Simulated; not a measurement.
# F7Ca2P2, r2SCAN: a self-consistent calculation at fixed positions

Program: an electronic-structure code (development build), plane waves with its own PAW datasets. The cell is a known structure type with other elements put in, then strained and with its atoms displaced. It was generated, and needn't be a real material.

## Input

Lengths are in Å, energies in eV and positions fractional. Keys for the starting density, mixing and convergence are left out.

```yaml
crystal:
  lattice:
    - [3.626414, 4.442773, -0.151533]
    - [3.587884, -4.412572, 0.000839]
    - [1.321201, 0.085607, -4.76339]
  atoms:
    - { symbol: F, position: [0.007029, 0.015876, 0.999684] }
    - { symbol: F, position: [0.372787, 0.054158, 0.300408] }
    - { symbol: F, position: [0.927223, 0.618536, 0.712213] }
    - { symbol: F, position: [0.616959, 0.90866, 0.736633] }
    - { symbol: F, position: [0.109124, 0.403912, 0.278538] }
    - { symbol: Ca, position: [0.296105, 0.693759, 0.504561] }
    - { symbol: Ca, position: [0.689425, 0.303892, 0.491636] }
    - { symbol: P, position: [0.212764, 0.200442, 0.106028] }
    - { symbol: P, position: [0.776322, 0.781914, 0.905335] }
    - { symbol: F, position: [0.40552, 0.394596, 0.771225] }
    - { symbol: F, position: [0.587454, 0.589796, 0.213455] }
kpoints:
  mp_grid: { grid: [4, 4, 4], shift: [0.0, 0.5, 0.5] }
magnetization:
  spin_polarized: false
scf:
  occupations: { method: fermi_dirac }
  lower_state_search: "off"
hamiltonian:
  pseudopotentials: { kind: paw }
  xc: r2scan
basis:
  ecutwfc: 500
```

## Result

- Free energy: -10823.3541 eV per cell, -983.9413 eV per atom (its zero depends on the PAW datasets)
- Energy extrapolated to zero smearing: -10823.2476 eV per cell
- Valence electrons: 79
- k-points at the start of the run: 32
- Spin: not polarised

Electrons near each atom are the smooth valence density's integral over a sphere (radii in Å: F 0.96, Ca 1.40, P 1.39). The spheres may overlap, only waves up to 11 Å⁻¹ are summed, and the values aren't ionic charges.

| Atom | Electrons |
|---|---|
| F 1 | 6.90 |
| F 2 | 6.87 |
| F 3 | 6.88 |
| F 4 | 6.91 |
| F 5 | 6.86 |
| Ca 6 | 8.82 |
| Ca 7 | 8.62 |
| P 8 | 7.13 |
| P 9 | 7.35 |
| F 10 | 6.84 |
| F 11 | 6.87 |

Long-wave Fourier components of the smooth valence density, as its integral over the cell times exp(-iG·r), in electrons:

| h k l | d, Å | Re | Im |
|---|---|---|---|
| 0 1 0 | 5.451 | -6.24 | 0.88 |
| 1 0 0 | 5.444 | -6.70 | -2.32 |
| 0 0 1 | 4.733 | -6.51 | -0.13 |
| 1 -1 0 | 4.426 | 5.31 | -0.07 |
| 1 0 1 | 4.110 | -1.59 | 1.66 |
| 0 1 1 | 4.005 | 0.44 | 0.04 |
| 1 1 0 | 3.456 | -3.22 | 0.41 |
| 1 -1 1 | 3.289 | 22.0 | 2.31 |
| 1 1 1 | 3.275 | -20.0 | -2.96 |
| 0 1 -1 | 3.257 | 16.3 | -0.45 |
| 1 0 -1 | 3.201 | 16.9 | 1.16 |
| 1 -1 -1 | 3.179 | 21.0 | 1.36 |
| 0 2 0 | 2.725 | 6.91 | -0.02 |
| 2 0 0 | 2.722 | 3.80 | -1.86 |

This state isn't known to be the ground state.
